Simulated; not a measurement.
# HfCo2Sn, a composed functional: a self-consistent calculation at fixed positions

Program: an electronic-structure code (development build), plane waves with its own PAW datasets. The cell matches entry 1540771 of the Crystallography Open Database, at 0.992 times its volume per atom.

## Input

Lengths are in Å, energies in eV and positions fractional. Keys for the starting density, mixing and convergence are left out.

```yaml
crystal:
  lattice:
    - [0.0, 3.100536, 3.100536]
    - [3.100536, 0.0, 3.100536]
    - [3.100536, 3.100536, 0.0]
  atoms:
    - { symbol: Hf, position: [0.0, 0.0, 0.0] }
    - { symbol: Co, position: [0.25, 0.25, 0.25] }
    - { symbol: Co, position: [0.75, 0.75, 0.75] }
    - { symbol: Sn, position: [0.5, 0.5, 0.5] }
kpoints:
  mp_grid: { grid: [3, 3, 3], shift: [0, 0, 0] }
magnetization:
  spin_polarized: false
scf:
  occupations: { method: fermi_dirac }
hamiltonian:
  pseudopotentials: { kind: paw }
  xc: { exchange: pbe, correlation: pbe, exx: { coeff: 0.081 } }
basis:
  ecutwfc: 420
```

## Result

The hybrid ran on the mesh above. Its free energy and density were then corrected to a 5×5×5 mesh, by adding the change that a PBE run showed between the two meshes.

- Free energy: -31997.9091 eV per cell, -7999.4773 eV per atom (its zero depends on the PAW datasets)
- Valence electrons: 74
- k-points at the start of the run: 4
- Spin: not polarised

Electrons near each atom are the smooth valence density's integral over a sphere (radii in Å: Hf 1.40, Co 1.39, Sn 1.40). The spheres may overlap, only waves up to 11 Å⁻¹ are summed, and the values aren't ionic charges.

| Atom | Electrons |
|---|---|
| Hf 1 | 24.05 |
| Co 2 | 16.96 |
| Co 3 | 16.96 |
| Sn 4 | 12.45 |

Long-wave Fourier components of the smooth valence density, as its integral over the cell times exp(-iG·r), in electrons:

| h k l | d, Å | Re | Im |
|---|---|---|---|
| 0 0 1 | 3.580 | 9.93 | 0.00 |
| 0 1 0 | 3.580 | 9.93 | 0.00 |
| 1 0 0 | 3.580 | 9.93 | 0.00 |
| 1 1 1 | 3.580 | 9.93 | 0.00 |
| 0 1 1 | 3.100 | 0.36 | 0.00 |
| 1 0 1 | 3.100 | 0.36 | 0.00 |
| 1 1 0 | 3.100 | 0.36 | 0.00 |
| 1 2 1 | 2.192 | 39.9 | 0.00 |
| 2 1 1 | 2.192 | 39.9 | 0.00 |
| 0 1 -1 | 2.192 | 39.9 | 0.00 |
| 1 0 -1 | 2.192 | 39.9 | 0.00 |
| 1 1 2 | 2.192 | 39.9 | 0.00 |
| 1 -1 0 | 2.192 | 39.9 | 0.00 |
| 0 1 2 | 1.870 | 6.40 | 0.00 |

This state isn't known to be the ground state.
